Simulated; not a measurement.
# S8Sc4Mn2, a composed functional: a self-consistent calculation at fixed positions

Program: an electronic-structure code (development build), plane waves with its own PAW datasets. The cell matches entry 1532031 of the Crystallography Open Database, at 1.009 times its volume per atom.

## Input

Lengths are in Å, energies in eV and positions fractional. Keys for the starting density, mixing and convergence are left out.

```yaml
crystal:
  lattice:
    - [0.0, 5.31831362, 5.31831362]
    - [5.31831362, 0.0, 5.31831362]
    - [5.31831362, 5.31831362, 0.0]
  atoms:
    - { symbol: S, position: [0.25737, 0.25737, 0.25737] }
    - { symbol: S, position: [0.27211, 0.74263, 0.74263] }
    - { symbol: S, position: [0.25737, 0.25737, 0.72789] }
    - { symbol: S, position: [0.74263, 0.27211, 0.74263] }
    - { symbol: S, position: [0.72789, 0.25737, 0.25737] }
    - { symbol: S, position: [0.74263, 0.74263, 0.74263] }
    - { symbol: S, position: [0.25737, 0.72789, 0.25737] }
    - { symbol: S, position: [0.74263, 0.74263, 0.27211] }
    - { symbol: Sc, position: [0.5, 0.5, 0.5] }
    - { symbol: Sc, position: [0.0, 0.5, 0.5] }
    - { symbol: Sc, position: [0.5, 0.5, 0.0] }
    - { symbol: Sc, position: [0.5, 0.0, 0.5] }
    - { symbol: Mn, position: [0.125, 0.125, 0.125] }
    - { symbol: Mn, position: [0.875, 0.875, 0.875] }
kpoints:
  mp_grid: { grid: [3, 3, 3], shift: [0.0, 0.0, 0.0] }
magnetization:
  spin_polarized: false
scf:
  occupations: { method: fermi_dirac }
  lower_state_search: "off"
hamiltonian:
  pseudopotentials: { kind: paw }
  xc: { exchange: rpw86, correlation: pbe }
basis:
  ecutwfc: 420
```

## Result

- Free energy: -23817.0627 eV per cell, -1701.2188 eV per atom (its zero depends on the PAW datasets)
- Energy extrapolated to zero smearing: -23816.7291 eV per cell
- Valence electrons: 122
- k-points at the start of the run: 4
- Spin: not polarised

Electrons near each atom are the smooth valence density's integral over a sphere (radii in Å: S 1.32, Sc 1.40, Mn 1.40). The spheres may overlap, only waves up to 11 Å⁻¹ are summed, and the values aren't ionic charges.

| Atom | Electrons |
|---|---|
| S 1 | 5.42 |
| S 2 | 5.42 |
| S 3 | 5.42 |
| S 4 | 5.42 |
| S 5 | 5.42 |
| S 6 | 5.42 |
| S 7 | 5.42 |
| S 8 | 5.42 |
| Sc 9 | 9.58 |
| Sc 10 | 9.58 |
| Sc 11 | 9.58 |
| Sc 12 | 9.58 |
| Mn 13 | 14.15 |
| Mn 14 | 14.15 |

Long-wave Fourier components of the smooth valence density, as its integral over the cell times exp(-iG·r), in electrons:

| h k l | d, Å | Re | Im |
|---|---|---|---|
| 0 0 1 | 6.141 | -2.23 | 0.00 |
| 0 1 0 | 6.141 | -2.23 | 0.00 |
| 1 0 0 | 6.141 | -2.23 | 0.00 |
| 1 1 1 | 6.141 | 2.23 | 0.00 |
| 1 2 1 | 3.761 | -23.4 | 0.00 |
| 2 1 1 | 3.761 | -23.4 | 0.00 |
| 0 1 -1 | 3.761 | 23.4 | 0.00 |
| 1 0 -1 | 3.761 | 23.4 | 0.00 |
| 1 1 2 | 3.761 | -23.4 | 0.00 |
| 1 -1 0 | 3.761 | 23.4 | 0.00 |
| 0 1 2 | 3.207 | -27.9 | 0.00 |
| 0 2 1 | 3.207 | -27.9 | 0.00 |
| 1 0 2 | 3.207 | -27.9 | 0.00 |
| 1 2 2 | 3.207 | -27.9 | 0.00 |

This state isn't known to be the ground state.
